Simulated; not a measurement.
# I4Cu2Hg, PBEsol: a self-consistent calculation at fixed positions

Program: an electronic-structure code (development build), plane waves with its own PAW datasets. The cell matches entry 1537361 of the Crystallography Open Database, at 1.046 times its volume per atom.

## Input

Lengths are in Å, energies in eV and positions fractional. Keys for the starting density, mixing and convergence are left out.

```yaml
crystal:
  lattice:
    - [0.0, 6.183377, 0.0]
    - [6.183377, 0.0, 0.0]
    - [3.091688, 3.091688, -6.213319]
  atoms:
    - { symbol: I, position: [0.4, 0.4, 0.74] }
    - { symbol: I, position: [0.6, 0.14, 0.26] }
    - { symbol: I, position: [0.86, 0.86, 0.74] }
    - { symbol: I, position: [0.14, 0.6, 0.26] }
    - { symbol: Cu, position: [0.75, 0.25, 0.5] }
    - { symbol: Cu, position: [0.25, 0.75, 0.5] }
    - { symbol: Hg, position: [0.0, 0.0, 0.0] }
kpoints:
  mp_grid: { grid: [3, 3, 3], shift: [0.0, 0.0, 0.5] }
magnetization:
  spin_polarized: false
scf:
  occupations: { method: fermi_dirac }
  lower_state_search: "off"
hamiltonian:
  pseudopotentials: { kind: paw }
  xc: pbesol
basis:
  ecutwfc: 420
```

## Result

- Free energy: -56575.9857 eV per cell, -8082.2837 eV per atom (its zero depends on the PAW datasets)
- Energy extrapolated to zero smearing: -56575.9838 eV per cell
- Valence electrons: 126
- k-points at the start of the run: 6
- Spin: not polarised

Electrons near each atom are the smooth valence density's integral over a sphere (radii in Å: I 1.40, Cu 1.40, Hg 1.40). The spheres may overlap, only waves up to 11 Å⁻¹ are summed, and the values aren't ionic charges.

| Atom | Electrons |
|---|---|
| I 1 | 15.07 |
| I 2 | 15.07 |
| I 3 | 15.07 |
| I 4 | 15.07 |
| Cu 5 | 18.41 |
| Cu 6 | 18.41 |
| Hg 7 | 18.54 |

Long-wave Fourier components of the smooth valence density, as its integral over the cell times exp(-iG·r), in electrons:

| h k l | d, Å | Re | Im |
|---|---|---|---|
| 0 0 1 | 6.213 | -21.4 | 0.00 |
| 0 1 0 | 5.536 | 12.2 | 0.00 |
| 0 1 1 | 5.536 | 12.2 | 0.00 |
| 1 0 0 | 5.536 | 12.2 | 0.00 |
| 1 0 1 | 5.536 | 12.2 | 0.00 |
| 1 -1 0 | 4.372 | -16.6 | 0.00 |
| 1 1 1 | 4.372 | -16.6 | 0.00 |
| 1 1 0 | 3.576 | 45.4 | 45.3 |
| 1 -1 1 | 3.576 | 45.4 | 45.3 |
| 1 -1 -1 | 3.576 | 45.4 | -45.3 |
| 1 1 2 | 3.576 | 45.4 | -45.3 |
| 0 1 2 | 3.441 | 18.0 | 0.00 |
| 0 1 -1 | 3.441 | 18.0 | 0.00 |
| 1 0 2 | 3.441 | 18.0 | 0.00 |

This state isn't known to be the ground state.
